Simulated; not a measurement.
# OBa, PBE: a self-consistent calculation at fixed positions

Program: an electronic-structure code (development build), plane waves with its own PAW datasets. The system is an isolated atom, molecule or cluster in a periodic box.

## Input

Lengths are in Å, energies in eV and positions fractional. Keys for the starting density, mixing and convergence are left out.

```yaml
crystal:
  lattice:
    - [9.957289, 0.0, 0.0]
    - [0.0, 5.764221, 0.0]
    - [0.0, 0.0, 9.960098]
  atoms:
    - { symbol: O, position: [0.629894, 0.19854, 0.81142] }
    - { symbol: Ba, position: [0.428897, 0.216087, 0.994034] }
kpoints:
  mp_grid: { grid: [1, 1, 1], shift: [0.0, 0.0, 0.0] }
magnetization:
  spin_polarized: false
scf:
  occupations: { method: fermi_dirac }
  lower_state_search: "off"
hamiltonian:
  pseudopotentials: { kind: paw }
  xc: pbe
basis:
  ecutwfc: 420
```

## Result

- Free energy: -6513.5334 eV per cell, -3256.7667 eV per atom (its zero depends on the PAW datasets)
- Energy extrapolated to zero smearing: -6513.3966 eV per cell
- Valence electrons: 16
- k-points at the start of the run: 1
- Spin: not polarised

Electrons near each atom are the smooth valence density's integral over a sphere (radii in Å: O 0.95, Ba 1.40). The spheres may overlap, only waves up to 11 Å⁻¹ are summed, and the values aren't ionic charges.

| Atom | Electrons |
|---|---|
| O 1 | 5.30 |
| Ba 2 | 7.30 |

Long-wave Fourier components of the smooth valence density, as its integral over the cell times exp(-iG·r), in electrons:

| h k l | d, Å | Re | Im |
|---|---|---|---|
| 0 0 1 | 9.960 | 10.8 | 6.22 |
| 1 0 0 | 9.957 | -11.9 | 1.03 |
| 1 0 1 | 7.042 | -12.5 | -5.81 |
| 1 0 -1 | 7.042 | -4.23 | 2.60 |
| 0 1 0 | 5.764 | 3.32 | -12.2 |
| 0 1 1 | 4.989 | 7.26 | -6.35 |
| 0 1 -1 | 4.989 | -3.27 | -9.84 |
| 1 1 0 | 4.989 | -1.08 | 9.95 |
| 1 -1 0 | 4.989 | -3.79 | -8.41 |
| 0 0 2 | 4.980 | 2.25 | 4.40 |
| 2 0 0 | 4.979 | 3.57 | -0.74 |
| 1 1 1 | 4.460 | -7.20 | 8.64 |
| 1 1 -1 | 4.460 | 2.22 | 4.06 |
| 1 -1 1 | 4.460 | 1.79 | -11.0 |

This state isn't known to be the ground state.
